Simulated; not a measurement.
# N2Rb4, PBE: a self-consistent calculation at fixed positions

Program: an electronic-structure code (development build), plane waves with its own PAW datasets. The cell is a known structure type with other elements put in, then strained and with its atoms displaced. It was generated, and needn't be a real material.

## Input

Lengths are in Å, energies in eV and positions fractional. Keys for the starting density, mixing and convergence are left out.

```yaml
crystal:
  lattice:
    - [-0.020537, 5.608205, 5.701272]
    - [5.568618, -0.144983, 5.825718]
    - [5.363239, 5.527272, 0.060396]
  atoms:
    - { symbol: "N", position: [0.004566, 0.998858, 0.004625] }
    - { symbol: "N", position: [0.246743, 0.249435, 0.246366] }
    - { symbol: Rb, position: [0.112048, 0.134042, 0.124092] }
    - { symbol: Rb, position: [0.632388, 0.127419, 0.117569] }
    - { symbol: Rb, position: [0.137419, 0.120852, 0.618641] }
    - { symbol: Rb, position: [0.127569, 0.624083, 0.127588] }
kpoints:
  mp_grid: { grid: [3, 3, 3], shift: [0.0, 0.0, 0.5] }
magnetization:
  spin_polarized: false
scf:
  occupations: { method: fermi_dirac }
  lower_state_search: "off"
hamiltonian:
  pseudopotentials: { kind: paw }
  xc: pbe
basis:
  ecutwfc: 420
```

## Result

- Free energy: -13830.3688 eV per cell, -2305.0615 eV per atom (its zero depends on the PAW datasets)
- Energy extrapolated to zero smearing: -13830.2374 eV per cell
- Valence electrons: 46
- k-points at the start of the run: 14
- Spin: not polarised

Electrons near each atom are the smooth valence density's integral over a sphere (radii in Å: N 1.02, Rb 1.40). The spheres may overlap, only waves up to 11 Å⁻¹ are summed, and the values aren't ionic charges.

| Atom | Electrons |
|---|---|
| N 1 | 4.58 |
| N 2 | 4.57 |
| Rb 3 | 7.62 |
| Rb 4 | 7.58 |
| Rb 5 | 7.60 |
| Rb 6 | 7.56 |

Long-wave Fourier components of the smooth valence density, as its integral over the cell times exp(-iG·r), in electrons:

| h k l | d, Å | Re | Im |
|---|---|---|---|
| 0 1 0 | 6.667 | 15.3 | -15.7 |
| 1 0 0 | 6.474 | 15.6 | -15.4 |
| 1 1 1 | 6.438 | 15.6 | 14.7 |
| 0 0 1 | 6.343 | 15.4 | -15.5 |
| 1 1 0 | 5.731 | 0.31 | -0.22 |
| 1 0 1 | 5.636 | 0.62 | -0.51 |
| 0 1 1 | 5.471 | -0.50 | -0.24 |
| 0 1 -1 | 4.039 | 8.82 | -0.69 |
| 1 2 1 | 4.023 | 8.85 | 0.21 |
| 1 -1 0 | 4.007 | 8.67 | 0.40 |
| 2 1 1 | 3.998 | 8.83 | -1.09 |
| 1 0 -1 | 3.894 | 8.68 | 1.55 |
| 1 1 2 | 3.849 | 8.61 | -0.43 |
| 1 2 0 | 3.491 | -3.13 | -3.18 |

This state isn't known to be the ground state.
